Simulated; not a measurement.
# Pb6Rb2Lu, r2SCAN0: a self-consistent calculation at fixed positions

Program: an electronic-structure code (development build), plane waves with its own PAW datasets. The cell is a known structure type with other elements put in, at an estimated volume. It was generated, and needn't be a real material.

## Input

Lengths are in Å, energies in eV and positions fractional. Keys for the starting density, mixing and convergence are left out.

```yaml
crystal:
  lattice:
    - [4.069716, 7.04895, 0.0]
    - [-4.069716, 7.04895, 0.0]
    - [0.0, 0.0, 4.550952]
  atoms:
    - { symbol: Pb, position: [0.22, 0.78, 0.5] }
    - { symbol: Pb, position: [0.78, 0.0, 0.5] }
    - { symbol: Pb, position: [0.0, 0.22, 0.5] }
    - { symbol: Rb, position: [0.3333, 0.3334, 0.5] }
    - { symbol: Rb, position: [0.6667, 0.6666, 0.5] }
    - { symbol: Pb, position: [0.64, 0.36, 0.0] }
    - { symbol: Pb, position: [0.36, 0.0, 0.0] }
    - { symbol: Pb, position: [0.0, 0.64, 0.0] }
    - { symbol: Lu, position: [0.0, 0.0, 0.0] }
kpoints:
  mp_grid: { grid: [2, 2, 2], shift: [0, 0, 0] }
magnetization:
  spin_polarized: false
scf:
  occupations: { method: fermi_dirac }
hamiltonian:
  pseudopotentials: { kind: paw }
  xc: r2scan0
basis:
  ecutwfc: 500
```

## Result

The hybrid ran on the mesh above. Its free energy and density were then corrected to a 3×3×4 mesh, by adding the change that an r2SCAN run showed between the two meshes.

- Free energy: -92801.8624 eV per cell, -10311.3180 eV per atom (its zero depends on the PAW datasets)
- Valence electrons: 127
- k-points at the start of the run: 6
- Spin: not polarised

Electrons near each atom are the smooth valence density's integral over a sphere (radii in Å: Pb 1.40, Rb 1.40, Lu 1.40). The spheres may overlap, only waves up to 11 Å⁻¹ are summed, and the values aren't ionic charges.

| Atom | Electrons |
|---|---|
| Pb 1 | 12.18 |
| Pb 2 | 12.20 |
| Pb 3 | 12.18 |
| Rb 4 | 7.56 |
| Rb 5 | 7.56 |
| Pb 6 | 12.08 |
| Pb 7 | 12.08 |
| Pb 8 | 12.08 |
| Lu 9 | 23.20 |

Long-wave Fourier components of the smooth valence density, as its integral over the cell times exp(-iG·r), in electrons:

| h k l | d, Å | Re | Im |
|---|---|---|---|
| 0 1 0 | 7.049 | 29.0 | 0.00 |
| 1 0 0 | 7.049 | 28.9 | 0.00 |
| 1 1 0 | 7.049 | 28.9 | 0.00 |
| 0 0 1 | 4.551 | 8.75 | 0.00 |
| 1 2 0 | 4.070 | 11.4 | -8.85 |
| 1 -1 0 | 4.070 | 11.4 | -8.85 |
| 2 1 0 | 4.070 | 11.5 | 8.84 |
| 0 1 1 | 3.823 | 9.46 | 0.00 |
| 0 1 -1 | 3.823 | 9.46 | 0.00 |
| 1 0 1 | 3.823 | 9.49 | 0.00 |
| 1 0 -1 | 3.823 | 9.49 | 0.00 |
| 1 1 1 | 3.823 | 9.49 | 0.00 |
| 1 1 -1 | 3.823 | 9.49 | 0.00 |
| 0 2 0 | 3.525 | 11.8 | 0.00 |

This state isn't known to be the ground state.
